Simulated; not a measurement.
# Dy4Se8Rb2Cu2, PBE: a self-consistent calculation at fixed positions

Program: an electronic-structure code (development build), plane waves with its own PAW datasets. The cell is strained, with displaced atoms. It was generated, and needn't be a real material.

## Input

Lengths are in Å, energies in eV and positions fractional. Keys for the starting density, mixing and convergence are left out.

```yaml
crystal:
  lattice:
    - [4.19641, 0.024332, 0.043278]
    - [2.056656, -6.946054, -0.039292]
    - [-0.149984, -0.123661, -14.358843]
  atoms:
    - { symbol: Dy, position: [0.3626, 0.260183, 0.947161] }
    - { symbol: Dy, position: [0.664391, 0.722648, 0.439353] }
    - { symbol: Dy, position: [0.627304, 0.756888, 0.069328] }
    - { symbol: Dy, position: [0.354279, 0.257773, 0.557071] }
    - { symbol: Se, position: [0.993421, 0.994815, 0.003237] }
    - { symbol: Se, position: [0.997957, 0.993618, 0.502739] }
    - { symbol: Rb, position: [0.081411, 0.776411, 0.750201] }
    - { symbol: Rb, position: [0.89028, 0.223204, 0.255992] }
    - { symbol: Se, position: [0.44625, 0.100556, 0.754435] }
    - { symbol: Se, position: [0.581222, 0.865928, 0.251834] }
    - { symbol: Se, position: [0.231696, 0.470018, 0.382126] }
    - { symbol: Se, position: [0.704714, 0.532814, 0.887311] }
    - { symbol: Se, position: [0.698918, 0.541325, 0.604259] }
    - { symbol: Se, position: [0.250983, 0.442798, 0.115517] }
    - { symbol: Cu, position: [0.837258, 0.343806, 0.736344] }
    - { symbol: Cu, position: [0.191415, 0.673024, 0.257698] }
kpoints:
  mp_grid: { grid: [5, 3, 2], shift: [0.0, 0.0, 0.5] }
magnetization:
  spin_polarized: false
scf:
  occupations: { method: fermi_dirac }
  lower_state_search: "off"
hamiltonian:
  pseudopotentials: { kind: paw }
  xc: pbe
basis:
  ecutwfc: 420
```

## Result

- Free energy: -105966.3586 eV per cell, -6622.8974 eV per atom (its zero depends on the PAW datasets)
- Energy extrapolated to zero smearing: -105964.7921 eV per cell
- Valence electrons: 264
- k-points at the start of the run: 15
- Spin: not polarised

Electrons near each atom are the smooth valence density's integral over a sphere (radii in Å: Dy 1.40, Se 1.40, Rb 1.40, Cu 1.40). The spheres may overlap, only waves up to 11 Å⁻¹ are summed, and the values aren't ionic charges.

| Atom | Electrons |
|---|---|
| Dy 1 | 17.82 |
| Dy 2 | 17.89 |
| Dy 3 | 17.82 |
| Dy 4 | 17.78 |
| Se 5 | 15.12 |
| Se 6 | 15.06 |
| Rb 7 | 7.50 |
| Rb 8 | 7.52 |
| Se 9 | 15.01 |
| Se 10 | 15.16 |
| Se 11 | 15.21 |
| Se 12 | 15.05 |
| Se 13 | 15.16 |
| Se 14 | 15.07 |
| Cu 15 | 18.39 |
| Cu 16 | 18.60 |

Long-wave Fourier components of the smooth valence density, as its integral over the cell times exp(-iG·r), in electrons:

| h k l | d, Å | Re | Im |
|---|---|---|---|
| 0 0 1 | 14.355 | -3.17 | -3.59 |
| 0 0 2 | 7.178 | 10.8 | -2.39 |
| 0 1 0 | 6.957 | -25.9 | 2.98 |
| 0 1 1 | 6.303 | 56.9 | -1.11 |
| 0 1 -1 | 6.219 | -46.2 | -3.93 |
| 0 1 2 | 5.039 | 6.91 | -7.70 |
| 0 1 -2 | 4.953 | 15.1 | -1.64 |
| 0 0 3 | 4.785 | 3.91 | -0.18 |
| 1 0 0 | 4.030 | -17.2 | 1.54 |
| 1 1 0 | 4.004 | -24.5 | -1.51 |
| 0 1 3 | 3.974 | 7.66 | -5.97 |
| 0 1 -3 | 3.911 | -10.8 | -0.77 |
| 1 0 -1 | 3.905 | 22.0 | -0.13 |
| 1 1 -1 | 3.872 | -29.1 | -0.80 |

This state isn't known to be the ground state.
